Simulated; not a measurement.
# Tl4Cr8N16, PBE: a self-consistent calculation at fixed positions

Program: an electronic-structure code (development build), plane waves with its own PAW datasets. The cell is a slab in vacuum. It was generated, and needn't be a real material.

## Input

Lengths are in Å, energies in eV and positions fractional. Keys for the starting density, mixing and convergence are left out.

```yaml
crystal:
  lattice:
    - [6.386786, 0.0, 0.0]
    - [3.239345, -5.459102, 0.0]
    - [0.0, 0.0, 18.717445]
  atoms:
    - { symbol: Tl, position: [0.557706, 0.541816, 0.11657] }
    - { symbol: Tl, position: [0.032384, 0.761288, 0.382583] }
    - { symbol: Tl, position: [0.918824, 0.815093, 0.18139] }
    - { symbol: Tl, position: [0.389525, 0.097429, 0.441431] }
    - { symbol: Cr, position: [0.031368, 0.987251, 0.012234] }
    - { symbol: Cr, position: [0.401044, 0.303755, 0.284459] }
    - { symbol: Cr, position: [0.241128, 0.181909, 0.147628] }
    - { symbol: Cr, position: [0.658525, 0.377497, 0.41414] }
    - { symbol: Cr, position: [0.521208, 0.039289, 0.013815] }
    - { symbol: Cr, position: [0.973654, 0.315303, 0.290084] }
    - { symbol: Cr, position: [0.97507, 0.520141, 0.015564] }
    - { symbol: Cr, position: [0.432344, 0.798247, 0.275435] }
    - { symbol: "N", position: [0.395984, 0.35095, 0.092323] }
    - { symbol: "N", position: [0.777421, 0.589962, 0.350529] }
    - { symbol: "N", position: [0.823586, 0.795809, 0.081356] }
    - { symbol: "N", position: [0.367209, 0.090672, 0.319875] }
    - { symbol: "N", position: [0.94064, 0.338984, 0.083344] }
    - { symbol: "N", position: [0.41203, 0.538252, 0.357105] }
    - { symbol: "N", position: [0.047187, 0.468998, 0.222339] }
    - { symbol: "N", position: [0.569084, 0.646397, 0.490194] }
    - { symbol: "N", position: [0.646066, 0.449285, 0.230989] }
    - { symbol: "N", position: [0.997338, 0.718773, 0.494002] }
    - { symbol: "N", position: [0.169866, 0.989501, 0.213646] }
    - { symbol: "N", position: [0.538919, 0.303042, 0.476935] }
    - { symbol: "N", position: [0.388941, 0.881234, 0.079202] }
    - { symbol: "N", position: [0.804084, 0.143348, 0.346314] }
    - { symbol: "N", position: [0.519433, 0.034022, 0.20731] }
    - { symbol: "N", position: [0.941253, 0.253087, 0.495027] }
kpoints:
  mp_grid: { grid: [4, 4, 1], shift: [0.5, 0.0, 0.0] }
magnetization:
  spin_polarized: false
scf:
  occupations: { method: fermi_dirac }
  lower_state_search: "off"
hamiltonian:
  pseudopotentials: { kind: paw }
  xc: pbe
basis:
  ecutwfc: 420
```

## Result

- Free energy: -78903.9315 eV per cell, -2817.9976 eV per atom (its zero depends on the PAW datasets)
- Energy extrapolated to zero smearing: -78903.3504 eV per cell
- Valence electrons: 244
- k-points at the start of the run: 8
- Spin: not polarised

Electrons near each atom are the smooth valence density's integral over a sphere (radii in Å: Tl 1.40, Cr 1.40, N 1.02). The spheres may overlap, only waves up to 11 Å⁻¹ are summed, and the values aren't ionic charges.

| Atom | Electrons |
|---|---|
| Tl 1 | 11.76 |
| Tl 2 | 11.47 |
| Tl 3 | 11.59 |
| Tl 4 | 11.30 |
| Cr 5 | 12.70 |
| Cr 6 | 14.37 |
| Cr 7 | 14.14 |
| Cr 8 | 15.58 |
| Cr 9 | 13.09 |
| Cr 10 | 14.10 |
| Cr 11 | 13.58 |
| Cr 12 | 13.88 |
| N 13 | 4.68 |
| N 14 | 4.64 |
| N 15 | 4.77 |
| N 16 | 5.16 |
| N 17 | 4.83 |
| N 18 | 4.95 |
| N 19 | 4.90 |
| N 20 | 4.25 |
| N 21 | 4.65 |
| N 22 | 4.26 |
| N 23 | 4.78 |
| N 24 | 4.94 |
| N 25 | 4.80 |
| N 26 | 4.80 |
| N 27 | 4.77 |
| N 28 | 4.21 |

Long-wave Fourier components of the smooth valence density, as its integral over the cell times exp(-iG·r), in electrons:

| h k l | d, Å | Re | Im |
|---|---|---|---|
| 0 0 1 | 18.717 | 12.7 | -143 |
| 0 0 2 | 9.359 | 12.4 | 2.72 |
| 0 0 3 | 6.239 | 20.9 | -31.1 |
| 1 1 0 | 5.533 | -17.5 | -12.1 |
| 1 0 0 | 5.493 | -7.27 | -4.17 |
| 0 1 0 | 5.459 | -0.74 | -20.3 |
| 1 1 1 | 5.306 | -35.0 | 5.85 |
| 1 1 -1 | 5.306 | -11.9 | -13.0 |
| 1 0 1 | 5.270 | 6.70 | 2.96 |
| 1 0 -1 | 5.270 | 25.4 | -18.1 |
| 0 1 1 | 5.241 | 2.72 | 14.1 |
| 0 1 -1 | 5.241 | 31.1 | 2.93 |
| 1 1 2 | 4.763 | -5.85 | 27.2 |
| 1 1 -2 | 4.763 | 7.16 | -7.05 |

This state isn't known to be the ground state.
